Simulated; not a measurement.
# AgBiSe2, PBE with spin-orbit coupling: a self-consistent calculation at fixed positions

Program: an electronic-structure code (development build), plane waves with its own PAW datasets. The cell is strained, with displaced atoms. It was generated, and needn't be a real material.

## Input

Lengths are in Å, energies in eV and positions fractional. Keys for the starting density, mixing and convergence are left out.

```yaml
crystal:
  lattice:
    - [1.18991, -3.835619, -0.001121]
    - [0.001158, 2.102069, -3.421121]
    - [5.576776, 3.835932, -0.000979]
  atoms:
    - { symbol: Ag, position: [0.991883, 0.98844, 0.988382] }
    - { symbol: Bi, position: [0.41082, 0.527101, 0.463831] }
    - { symbol: Se, position: [0.201499, 0.728739, 0.737189] }
    - { symbol: Se, position: [0.704575, 0.29043, 0.205247] }
kpoints:
  mp_grid: { grid: [5, 5, 3], shift: [0.5, 0.5, 0.0] }
magnetization:
  noncollinear: true
  spin_orbit: true
scf:
  occupations: { method: fermi_dirac }
hamiltonian:
  pseudopotentials: { kind: paw_fr }
  xc: pbe
basis:
  ecutwfc: 420
```

## Result

- Free energy: -30970.0779 eV per cell, -7742.5195 eV per atom (its zero depends on the PAW datasets)
- Energy extrapolated to zero smearing: -30970.0709 eV per cell
- Valence electrons: 66
- k-points at the start of the run: 38
- Spin: spinor wavefunctions, with every site's spin moment under 0.01 μB

Electrons near each atom are the smooth valence density's integral over a sphere (radii in Å: Ag 1.40, Bi 1.40, Se 1.40). The spheres may overlap, only waves up to 11 Å⁻¹ are summed, and the values aren't ionic charges.

| Atom | Electrons |
|---|---|
| Ag 1 | 18.07 |
| Bi 2 | 12.83 |
| Se 3 | 15.03 |
| Se 4 | 15.13 |

Long-wave Fourier components of the smooth valence density, as the integral over the cell of the density times exp(-iG·r), in electrons:

| h k l | d, Å | Re | Im |
|---|---|---|---|
| 0 0 1 | 6.358 | 7.67 | -1.05 |
| 1 0 0 | 3.422 | 6.38 | -3.94 |
| 0 1 0 | 3.421 | 0.40 | 2.77 |
| 1 -1 -1 | 3.421 | 7.81 | -5.22 |
| 1 0 -1 | 3.268 | -1.19 | -0.09 |
| 0 1 1 | 3.268 | -0.88 | -0.32 |
| 1 -1 0 | 3.266 | -1.40 | -2.44 |
| 0 0 2 | 3.179 | -0.21 | -2.27 |
| 1 -1 -2 | 2.810 | 39.7 | -0.17 |
| 1 0 1 | 2.810 | 35.5 | 16.2 |
| 0 1 -1 | 2.810 | 38.2 | -7.60 |
| 1 0 -2 | 2.571 | 0.54 | -1.46 |
| 0 1 2 | 2.571 | 4.49 | 0.54 |
| 1 -1 1 | 2.569 | 2.67 | -7.58 |

This state isn't known to be the ground state.
